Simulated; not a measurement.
# Mn2In4S8, PBE: a self-consistent calculation at fixed positions

Program: an electronic-structure code (development build), plane waves with its own PAW datasets. The cell is strained, with displaced atoms. It was generated, and needn't be a real material.

## Input

Lengths are in Å, energies in eV and positions fractional. Keys for the starting density, mixing and convergence are left out.

```yaml
crystal:
  lattice:
    - [0.047672, 5.663332, 5.431317]
    - [5.593488, 0.050347, 5.428642]
    - [5.542628, 5.609797, 0.101207]
  atoms:
    - { symbol: Mn, position: [0.02823, 0.015976, 0.970679] }
    - { symbol: Mn, position: [0.258715, 0.256786, 0.241266] }
    - { symbol: In, position: [0.633715, 0.635463, 0.644551] }
    - { symbol: In, position: [0.101352, 0.621179, 0.664723] }
    - { symbol: In, position: [0.639646, 0.608889, 0.136467] }
    - { symbol: In, position: [0.660836, 0.142224, 0.615056] }
    - { symbol: S, position: [0.397364, 0.36453, 0.394776] }
    - { symbol: S, position: [0.420143, 0.862134, 0.861588] }
    - { symbol: S, position: [0.389432, 0.368707, 0.875594] }
    - { symbol: S, position: [0.849361, 0.408926, 0.869608] }
    - { symbol: S, position: [0.848553, 0.391403, 0.380466] }
    - { symbol: S, position: [0.830492, 0.851532, 0.878222] }
    - { symbol: S, position: [0.369316, 0.876603, 0.359864] }
    - { symbol: S, position: [0.862404, 0.875691, 0.385406] }
kpoints:
  mp_grid: { grid: [3, 3, 3], shift: [0.0, 0.0, 0.0] }
magnetization:
  spin_polarized: false
scf:
  occupations: { method: fermi_dirac }
  lower_state_search: "off"
hamiltonian:
  pseudopotentials: { kind: paw }
  xc: pbe
basis:
  ecutwfc: 420
```

## Result

- Free energy: -37405.7807 eV per cell, -2671.8415 eV per atom (its zero depends on the PAW datasets)
- Energy extrapolated to zero smearing: -37405.4152 eV per cell
- Valence electrons: 130
- k-points at the start of the run: 14
- Spin: not polarised

Electrons near each atom are the smooth valence density's integral over a sphere (radii in Å: Mn 1.40, In 1.40, S 1.32). The spheres may overlap, only waves up to 11 Å⁻¹ are summed, and the values aren't ionic charges.

| Atom | Electrons |
|---|---|
| Mn 1 | 13.87 |
| Mn 2 | 14.11 |
| In 3 | 11.46 |
| In 4 | 11.36 |
| In 5 | 11.52 |
| In 6 | 11.47 |
| S 7 | 5.21 |
| S 8 | 5.30 |
| S 9 | 5.28 |
| S 10 | 5.39 |
| S 11 | 5.37 |
| S 12 | 5.44 |
| S 13 | 5.18 |
| S 14 | 5.23 |

Long-wave Fourier components of the smooth valence density, as its integral over the cell times exp(-iG·r), in electrons:

| h k l | d, Å | Re | Im |
|---|---|---|---|
| 1 1 1 | 6.439 | -5.56 | -5.32 |
| 1 0 0 | 6.363 | -3.19 | 7.75 |
| 0 1 0 | 6.361 | -5.52 | 1.17 |
| 0 0 1 | 6.281 | -0.33 | 6.94 |
| 1 0 1 | 5.611 | -3.04 | -0.13 |
| 0 1 1 | 5.543 | -5.34 | 1.22 |
| 1 1 0 | 5.378 | -2.45 | -3.27 |
| 1 -1 0 | 3.945 | 23.9 | -4.48 |
| 1 1 2 | 3.942 | 23.9 | 1.84 |
| 2 1 1 | 3.920 | 23.5 | -7.50 |
| 1 2 1 | 3.895 | 25.0 | 1.29 |
| 0 1 -1 | 3.846 | 22.8 | 0.47 |
| 1 0 -1 | 3.826 | 23.0 | -9.02 |
| 2 1 2 | 3.389 | 22.0 | -27.3 |

This state isn't known to be the ground state.
